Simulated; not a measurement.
# GaTa4Se8, r2SCAN: a self-consistent calculation at fixed positions

Program: an electronic-structure code (development build), plane waves with its own PAW datasets. The cell is a slab in vacuum. It was generated, and needn't be a real material.

## Input

Lengths are in Å, energies in eV and positions fractional. Keys for the starting density, mixing and convergence are left out.

```yaml
crystal:
  lattice:
    - [7.241966, 0.0, 0.0]
    - [3.504708, -6.261993, 0.0]
    - [0.0, 0.0, 14.909629]
  atoms:
    - { symbol: Ga, position: [0.946478, 0.893667, 0.111689] }
    - { symbol: Ta, position: [0.541986, 0.083784, 0.340351] }
    - { symbol: Ta, position: [0.226476, 0.23748, 0.187441] }
    - { symbol: Ta, position: [0.10872, 0.517405, 0.357693] }
    - { symbol: Ta, position: [0.136924, 0.091418, 0.344598] }
    - { symbol: Se, position: [0.878641, 0.469253, 0.243988] }
    - { symbol: Se, position: [0.55171, 0.605611, 0.063635] }
    - { symbol: Se, position: [0.414862, 0.891816, 0.259211] }
    - { symbol: Se, position: [0.454955, 0.379847, 0.231376] }
    - { symbol: Se, position: [0.533732, 0.111007, 0.071225] }
    - { symbol: Se, position: [0.863633, 0.957229, 0.281218] }
    - { symbol: Se, position: [0.087749, 0.544855, 0.043361] }
    - { symbol: Se, position: [0.101187, 0.12025, 0.040618] }
kpoints:
  mp_grid: { grid: [3, 3, 1], shift: [0.0, 0.0, 0.0] }
magnetization:
  spin_polarized: false
scf:
  occupations: { method: fermi_dirac }
  lower_state_search: "off"
hamiltonian:
  pseudopotentials: { kind: paw }
  xc: r2scan
basis:
  ecutwfc: 500
```

## Result

- Free energy: -87385.9907 eV per cell, -6721.9993 eV per atom (its zero depends on the PAW datasets)
- Energy extrapolated to zero smearing: -87385.7822 eV per cell
- Valence electrons: 193
- k-points at the start of the run: 5
- Spin: not polarised

Electrons near each atom are the smooth valence density's integral over a sphere (radii in Å: Ga 1.40, Ta 1.40, Se 1.40). The spheres may overlap, only waves up to 11 Å⁻¹ are summed, and the values aren't ionic charges.

| Atom | Electrons |
|---|---|
| Ga 1 | 11.85 |
| Ta 2 | 11.51 |
| Ta 3 | 11.53 |
| Ta 4 | 10.91 |
| Ta 5 | 11.35 |
| Se 6 | 15.21 |
| Se 7 | 14.57 |
| Se 8 | 15.71 |
| Se 9 | 15.18 |
| Se 10 | 14.89 |
| Se 11 | 15.43 |
| Se 12 | 14.85 |
| Se 13 | 14.88 |

Long-wave Fourier components of the smooth valence density, as its integral over the cell times exp(-iG·r), in electrons:

| h k l | d, Å | Re | Im |
|---|---|---|---|
| 0 0 1 | 14.910 | 50.6 | -134 |
| 0 0 2 | 7.455 | -30.1 | -22.3 |
| 1 0 0 | 6.319 | 7.07 | -18.3 |
| 0 1 0 | 6.262 | 14.4 | -20.0 |
| 1 1 0 | 6.219 | -26.1 | 7.73 |
| 1 0 1 | 5.818 | -7.84 | -4.39 |
| 1 0 -1 | 5.818 | 9.55 | -3.65 |
| 0 1 1 | 5.774 | -20.2 | -14.3 |
| 0 1 -1 | 5.774 | 10.5 | 11.6 |
| 1 1 1 | 5.739 | 7.73 | 17.9 |
| 1 1 -1 | 5.739 | -5.86 | -20.3 |
| 0 0 3 | 4.970 | 44.7 | -7.27 |
| 1 0 2 | 4.821 | 10.8 | -0.17 |
| 1 0 -2 | 4.821 | 7.06 | -12.0 |

This state isn't known to be the ground state.
